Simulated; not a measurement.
# C2Y, PBE: a self-consistent calculation at fixed positions

Program: an electronic-structure code (development build), plane waves with its own PAW datasets. The cell is a known structure type with other elements put in, at an estimated volume. It was generated, and needn't be a real material.

## Input

Lengths are in Å, energies in eV and positions fractional. Keys for the starting density, mixing and convergence are left out.

```yaml
crystal:
  lattice:
    - [1.671274, 2.894727, 0.0]
    - [-1.671274, 2.894727, 0.0]
    - [0.0, 0.0, 3.845372]
  atoms:
    - { symbol: C, position: [0.3333, 0.3334, 0.5] }
    - { symbol: C, position: [0.6666, 0.6667, 0.5] }
    - { symbol: "Y", position: [0.0, 0.0, 0.0] }
kpoints:
  mp_grid: { grid: [6, 6, 5], shift: [0.0, 0.0, 0.0] }
magnetization:
  spin_polarized: false
scf:
  occupations: { method: tetrahedron }
  lower_state_search: "off"
hamiltonian:
  pseudopotentials: { kind: paw }
  xc: pbe
basis:
  ecutwfc: 420
```

## Result

- Free energy: -4347.9676 eV per cell, -1449.3225 eV per atom (its zero depends on the PAW datasets)
- Valence electrons: 19
- k-points at the start of the run: 39
- Spin: not polarised

Electrons near each atom are the smooth valence density's integral over a sphere (radii in Å: C 1.06, Y 1.40). The spheres may overlap, only waves up to 11 Å⁻¹ are summed, and the values aren't ionic charges.

| Atom | Electrons |
|---|---|
| C 1 | 3.54 |
| C 2 | 3.54 |
| Y 3 | 9.01 |

Long-wave Fourier components of the smooth valence density, as its integral over the cell times exp(-iG·r), in electrons:

| h k l | d, Å | Re | Im |
|---|---|---|---|
| 0 0 1 | 3.845 | 1.13 | 0.00 |
| 0 1 0 | 2.895 | 2.79 | 0.00 |
| 1 0 0 | 2.895 | 2.79 | 0.00 |
| 1 1 0 | 2.895 | 2.79 | 0.00 |
| 0 1 1 | 2.313 | 5.23 | 0.00 |
| 0 1 -1 | 2.313 | 5.23 | 0.00 |
| 1 0 1 | 2.313 | 5.23 | 0.00 |
| 1 0 -1 | 2.313 | 5.23 | 0.00 |
| 1 1 1 | 2.313 | 5.23 | 0.00 |
| 1 1 -1 | 2.313 | 5.23 | 0.00 |
| 0 0 2 | 1.923 | 4.30 | 0.00 |
| 1 -1 0 | 1.671 | 3.21 | 0.00 |
| 1 2 0 | 1.671 | 3.21 | 0.00 |
| 2 1 0 | 1.671 | 3.21 | 0.00 |

This state isn't known to be the ground state.
